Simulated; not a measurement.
# Y2O2Cl2, a composed functional: a self-consistent calculation at fixed positions

Program: an electronic-structure code (development build), plane waves with its own PAW datasets. The cell is a known structure type with other elements put in, at an estimated volume. It was generated, and needn't be a real material.

## Input

Lengths are in Å, energies in eV and positions fractional. Keys for the starting density, mixing and convergence are left out.

```yaml
crystal:
  lattice:
    - [3.954401, 0.0, 0.0]
    - [0.0, 3.954401, 0.0]
    - [0.0, 0.0, 7.020612]
  atoms:
    - { symbol: "Y", position: [0.0, 0.5, 0.164] }
    - { symbol: "Y", position: [0.5, 0.0, 0.836] }
    - { symbol: O, position: [0.0, 0.0, 0.0] }
    - { symbol: O, position: [0.5, 0.5, 0.0] }
    - { symbol: Cl, position: [0.0, 0.5, 0.635] }
    - { symbol: Cl, position: [0.5, 0.0, 0.365] }
kpoints:
  mp_grid: { grid: [3, 3, 2], shift: [0, 0, 0] }
magnetization:
  spin_polarized: false
scf:
  occupations: { method: fermi_dirac }
hamiltonian:
  pseudopotentials: { kind: paw }
  xc: { exchange: pbe, correlation: pbe, exx: { coeff: 0.327 } }
basis:
  ecutwfc: 420
```

## Result

The hybrid ran on the mesh above. Its free energy and density were then corrected to a 5×5×3 mesh, by adding the change that a PBE run showed between the two meshes.

- Free energy: -11013.2350 eV per cell, -1835.5392 eV per atom (its zero depends on the PAW datasets)
- Valence electrons: 48
- k-points at the start of the run: 6
- Spin: not polarised

Electrons near each atom are the smooth valence density's integral over a sphere (radii in Å: Y 1.40, O 0.95, Cl 1.28). The spheres may overlap, only waves up to 11 Å⁻¹ are summed, and the values aren't ionic charges.

| Atom | Electrons |
|---|---|
| Y 1 | 8.77 |
| Y 2 | 8.77 |
| O 3 | 5.78 |
| O 4 | 5.78 |
| Cl 5 | 6.26 |
| Cl 6 | 6.26 |

Long-wave Fourier components of the smooth valence density, as its integral over the cell times exp(-iG·r), in electrons:

| h k l | d, Å | Re | Im |
|---|---|---|---|
| 0 0 1 | 7.021 | 12.9 | 0.00 |
| 0 0 2 | 3.510 | 3.42 | 0.00 |
| 0 1 1 | 3.445 | 0.00 | 3.86 |
| 0 1 -1 | 3.445 | 0.00 | -3.86 |
| 1 0 1 | 3.445 | 0.00 | -3.86 |
| 1 0 -1 | 3.445 | 0.00 | 3.86 |
| 1 1 0 | 2.796 | -7.11 | 0.00 |
| 1 -1 0 | 2.796 | -7.11 | 0.00 |
| 0 1 2 | 2.625 | 0.00 | 13.6 |
| 0 1 -2 | 2.625 | 0.00 | -13.6 |
| 1 0 2 | 2.625 | 0.00 | -13.6 |
| 1 0 -2 | 2.625 | 0.00 | 13.6 |
| 1 1 1 | 2.598 | 7.45 | 0.00 |
| 1 1 -1 | 2.598 | 7.45 | 0.00 |

This state isn't known to be the ground state.
